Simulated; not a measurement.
# Cu2F8O4Li2, PBE: a self-consistent calculation at fixed positions

Program: an electronic-structure code (development build), plane waves with its own PAW datasets. The cell is a known structure type with other elements put in, then strained and with its atoms displaced. It was generated, and needn't be a real material.

## Input

Lengths are in Å, energies in eV and positions fractional. Keys for the starting density, mixing and convergence are left out.

```yaml
crystal:
  lattice:
    - [4.628303, -0.022709, 0.00663]
    - [-0.022709, 4.632849, -0.010901]
    - [0.012455, -0.020478, 8.681216]
  atoms:
    - { symbol: Cu, position: [0.022662, 0.491882, 0.754136] }
    - { symbol: Cu, position: [0.510456, 0.001992, 0.230391] }
    - { symbol: F, position: [0.23669, 0.283685, 0.238935] }
    - { symbol: F, position: [0.281253, 0.754364, 0.758625] }
    - { symbol: F, position: [0.798022, 0.719286, 0.266979] }
    - { symbol: F, position: [0.727584, 0.211197, 0.73366] }
    - { symbol: F, position: [0.168935, 0.286305, 0.599568] }
    - { symbol: F, position: [0.284051, 0.777988, 0.384533] }
    - { symbol: F, position: [0.805247, 0.693404, 0.602526] }
    - { symbol: F, position: [0.70696, 0.172009, 0.411291] }
    - { symbol: O, position: [0.183818, 0.283639, 0.886059] }
    - { symbol: O, position: [0.269596, 0.772969, 0.103323] }
    - { symbol: O, position: [0.803866, 0.672342, 0.91547] }
    - { symbol: O, position: [0.703043, 0.192569, 0.093054] }
    - { symbol: Li, position: [0.994399, 0.460993, 0.407697] }
    - { symbol: Li, position: [0.506495, 0.990792, 0.583502] }
kpoints:
  mp_grid: { grid: [4, 4, 2], shift: [0.5, 0.0, 0.0] }
magnetization:
  spin_polarized: false
scf:
  occupations: { method: fermi_dirac }
  lower_state_search: "off"
hamiltonian:
  pseudopotentials: { kind: paw }
  xc: pbe
basis:
  ecutwfc: 420
```

## Result

- Free energy: -22373.8689 eV per cell, -1398.3668 eV per atom (its zero depends on the PAW datasets)
- Energy extrapolated to zero smearing: -22373.5524 eV per cell
- Valence electrons: 124
- k-points at the start of the run: 16
- Spin: not polarised

Electrons near each atom are the smooth valence density's integral over a sphere (radii in Å: Cu 1.40, F 0.96, O 0.95, Li 1.40). The spheres may overlap, only waves up to 11 Å⁻¹ are summed, and the values aren't ionic charges.

| Atom | Electrons |
|---|---|
| Cu 1 | 20.85 |
| Cu 2 | 19.84 |
| F 3 | 6.59 |
| F 4 | 6.68 |
| F 5 | 6.57 |
| F 6 | 6.59 |
| F 7 | 6.69 |
| F 8 | 6.61 |
| F 9 | 6.64 |
| F 10 | 6.65 |
| O 11 | 5.32 |
| O 12 | 5.17 |
| O 13 | 5.16 |
| O 14 | 5.27 |
| Li 15 | 3.60 |
| Li 16 | 3.35 |

Long-wave Fourier components of the smooth valence density, as its integral over the cell times exp(-iG·r), in electrons:

| h k l | d, Å | Re | Im |
|---|---|---|---|
| 0 0 1 | 8.681 | -5.66 | -0.01 |
| 0 1 0 | 4.633 | -1.24 | -1.10 |
| 1 0 0 | 4.628 | 4.03 | -0.87 |
| 0 0 2 | 4.341 | -40.5 | -3.30 |
| 0 1 -1 | 4.095 | -2.51 | 33.5 |
| 1 0 1 | 4.089 | -0.05 | 30.5 |
| 1 0 -1 | 4.079 | -4.14 | -35.0 |
| 0 1 1 | 4.079 | 2.77 | -32.2 |
| 1 -1 0 | 3.290 | -38.6 | 5.84 |
| 1 1 0 | 3.258 | -35.9 | 4.31 |
| 0 1 -2 | 3.175 | 4.30 | 5.97 |
| 1 0 2 | 3.171 | 1.43 | 10.9 |
| 1 0 -2 | 3.162 | -1.05 | -0.67 |
| 0 1 2 | 3.160 | -1.69 | -6.62 |

This state isn't known to be the ground state.
